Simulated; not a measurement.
# Ba4Si2As8, LDA: a self-consistent calculation at fixed positions

Program: an electronic-structure code (development build), plane waves with its own PAW datasets. The cell is a known structure type with other elements put in, at an estimated volume. It was generated, and needn't be a real material.

## Input

Lengths are in Å, energies in eV and positions fractional. Keys for the starting density, mixing and convergence are left out.

```yaml
crystal:
  lattice:
    - [6.841096, 0.0, 0.0]
    - [0.0, 6.936929, 0.0]
    - [-2.940631, 0.0, 8.47528]
  atoms:
    - { symbol: Ba, position: [0.2854, 0.25, 0.07688] }
    - { symbol: Ba, position: [0.7146, 0.75, 0.92312] }
    - { symbol: Ba, position: [0.21266, 0.25, 0.5458] }
    - { symbol: Ba, position: [0.78734, 0.75, 0.4542] }
    - { symbol: Si, position: [0.79291, 0.25, 0.71097] }
    - { symbol: Si, position: [0.20709, 0.75, 0.28903] }
    - { symbol: As, position: [0.63161, 0.25, 0.44204] }
    - { symbol: As, position: [0.36839, 0.75, 0.55796] }
    - { symbol: As, position: [0.98951, 0.49117, 0.22706] }
    - { symbol: As, position: [0.01049, 0.99117, 0.77294] }
    - { symbol: As, position: [0.01049, 0.50883, 0.77294] }
    - { symbol: As, position: [0.98951, 0.00883, 0.22706] }
    - { symbol: As, position: [0.5857, 0.25, 0.86643] }
    - { symbol: As, position: [0.4143, 0.75, 0.13357] }
kpoints:
  mp_grid: { grid: [3, 3, 2], shift: [0.0, 0.5, 0.5] }
magnetization:
  spin_polarized: false
scf:
  occupations: { method: fermi_dirac }
  lower_state_search: "off"
hamiltonian:
  pseudopotentials: { kind: paw }
  xc: lda
basis:
  ecutwfc: 420
```

## Result

- Free energy: -62530.6778 eV per cell, -4466.4770 eV per atom (its zero depends on the PAW datasets)
- Energy extrapolated to zero smearing: -62530.4592 eV per cell
- Valence electrons: 168
- k-points at the start of the run: 6
- Spin: not polarised

Electrons near each atom are the smooth valence density's integral over a sphere (radii in Å: Ba 1.40, Si 1.40, As 1.40). The spheres may overlap, only waves up to 11 Å⁻¹ are summed, and the values aren't ionic charges.

| Atom | Electrons |
|---|---|
| Ba 1 | 7.38 |
| Ba 2 | 7.38 |
| Ba 3 | 7.40 |
| Ba 4 | 7.40 |
| Si 5 | 3.78 |
| Si 6 | 3.78 |
| As 7 | 13.97 |
| As 8 | 13.97 |
| As 9 | 14.04 |
| As 10 | 14.04 |
| As 11 | 14.04 |
| As 12 | 14.04 |
| As 13 | 14.01 |
| As 14 | 14.01 |

Long-wave Fourier components of the smooth valence density, as its integral over the cell times exp(-iG·r), in electrons:

| h k l | d, Å | Re | Im |
|---|---|---|---|
| 0 0 1 | 8.475 | -2.32 | 0.00 |
| 1 0 0 | 6.463 | 14.3 | 0.00 |
| 1 0 -1 | 6.215 | 10.5 | 0.00 |
| 0 1 1 | 5.368 | 10.0 | 0.00 |
| 0 1 -1 | 5.368 | -10.0 | 0.00 |
| 1 1 0 | 4.729 | 12.1 | 0.00 |
| 1 -1 0 | 4.729 | -12.1 | 0.00 |
| 1 1 -1 | 4.629 | 0.70 | 0.00 |
| 1 -1 -1 | 4.629 | -0.70 | 0.00 |
| 1 0 1 | 4.480 | -2.49 | 0.00 |
| 0 0 2 | 4.238 | -18.9 | 0.00 |
| 1 0 -2 | 4.237 | -20.3 | 0.00 |
| 1 1 1 | 3.763 | -17.2 | 0.00 |
| 1 -1 1 | 3.763 | 17.2 | 0.00 |

This state isn't known to be the ground state.
